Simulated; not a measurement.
# Zr4As8, a composed functional: a self-consistent calculation at fixed positions

Program: an electronic-structure code (development build), plane waves with its own PAW datasets. The cell is a slab in vacuum. It was generated, and needn't be a real material.

## Input

Lengths are in Å, energies in eV and positions fractional. Keys for the starting density, mixing and convergence are left out.

```yaml
crystal:
  lattice:
    - [9.134767, 0.0, 0.0]
    - [-0.004841, -6.900141, 0.0]
    - [0.0, 0.0, 12.441275]
  atoms:
    - { symbol: Zr, position: [0.843746, 0.224195, 0.076354] }
    - { symbol: Zr, position: [0.164578, 0.769247, 0.221922] }
    - { symbol: Zr, position: [0.659174, 0.726719, 0.075951] }
    - { symbol: Zr, position: [0.341358, 0.274133, 0.22307] }
    - { symbol: As, position: [0.149045, 0.077063, 0.077319] }
    - { symbol: As, position: [0.849225, 0.914743, 0.228965] }
    - { symbol: As, position: [0.352462, 0.578195, 0.07678] }
    - { symbol: As, position: [0.649262, 0.420599, 0.223296] }
    - { symbol: As, position: [0.541023, 0.128177, 0.071936] }
    - { symbol: As, position: [0.461143, 0.884317, 0.227915] }
    - { symbol: As, position: [0.952434, 0.617454, 0.071027] }
    - { symbol: As, position: [0.035001, 0.373739, 0.227993] }
kpoints:
  mp_grid: { grid: [2, 3, 1], shift: [0.0, 0.5, 0.0] }
magnetization:
  spin_polarized: false
scf:
  occupations: { method: fermi_dirac }
  lower_state_search: "off"
hamiltonian:
  pseudopotentials: { kind: paw }
  xc: { exchange: r2scan, correlation: pbesol }
basis:
  ecutwfc: 500
```

## Result

- Free energy: -55768.3856 eV per cell, -4647.3655 eV per atom (its zero depends on the PAW datasets)
- Energy extrapolated to zero smearing: -55768.1870 eV per cell
- Valence electrons: 168
- k-points at the start of the run: 4
- Spin: not polarised

Electrons near each atom are the smooth valence density's integral over a sphere (radii in Å: Zr 1.40, As 1.40). The spheres may overlap, only waves up to 11 Å⁻¹ are summed, and the values aren't ionic charges.

| Atom | Electrons |
|---|---|
| Zr 1 | 9.82 |
| Zr 2 | 9.82 |
| Zr 3 | 9.83 |
| Zr 4 | 9.83 |
| As 5 | 13.91 |
| As 6 | 13.86 |
| As 7 | 13.93 |
| As 8 | 13.89 |
| As 9 | 13.98 |
| As 10 | 13.99 |
| As 11 | 13.99 |
| As 12 | 13.97 |

Long-wave Fourier components of the smooth valence density, as its integral over the cell times exp(-iG·r), in electrons:

| h k l | d, Å | Re | Im |
|---|---|---|---|
| 0 0 1 | 12.441 | 84.7 | -117 |
| 1 0 0 | 9.135 | -0.47 | 1.17 |
| 1 0 1 | 7.363 | -0.56 | 1.86 |
| 1 0 -1 | 7.363 | -0.22 | 1.07 |
| 0 1 0 | 6.900 | -0.37 | -0.72 |
| 0 0 2 | 6.221 | -26.9 | -81.8 |
| 0 1 1 | 6.034 | -1.35 | -0.69 |
| 0 1 -1 | 6.034 | -0.42 | -0.55 |
| 1 -1 0 | 5.508 | -6.08 | -0.76 |
| 1 1 0 | 5.504 | -6.82 | -0.88 |
| 1 0 2 | 5.142 | 0.22 | 1.96 |
| 1 0 -2 | 5.142 | 0.11 | 0.56 |
| 1 -1 1 | 5.036 | -2.33 | 2.08 |
| 1 -1 -1 | 5.036 | -3.42 | -6.08 |

This state isn't known to be the ground state.
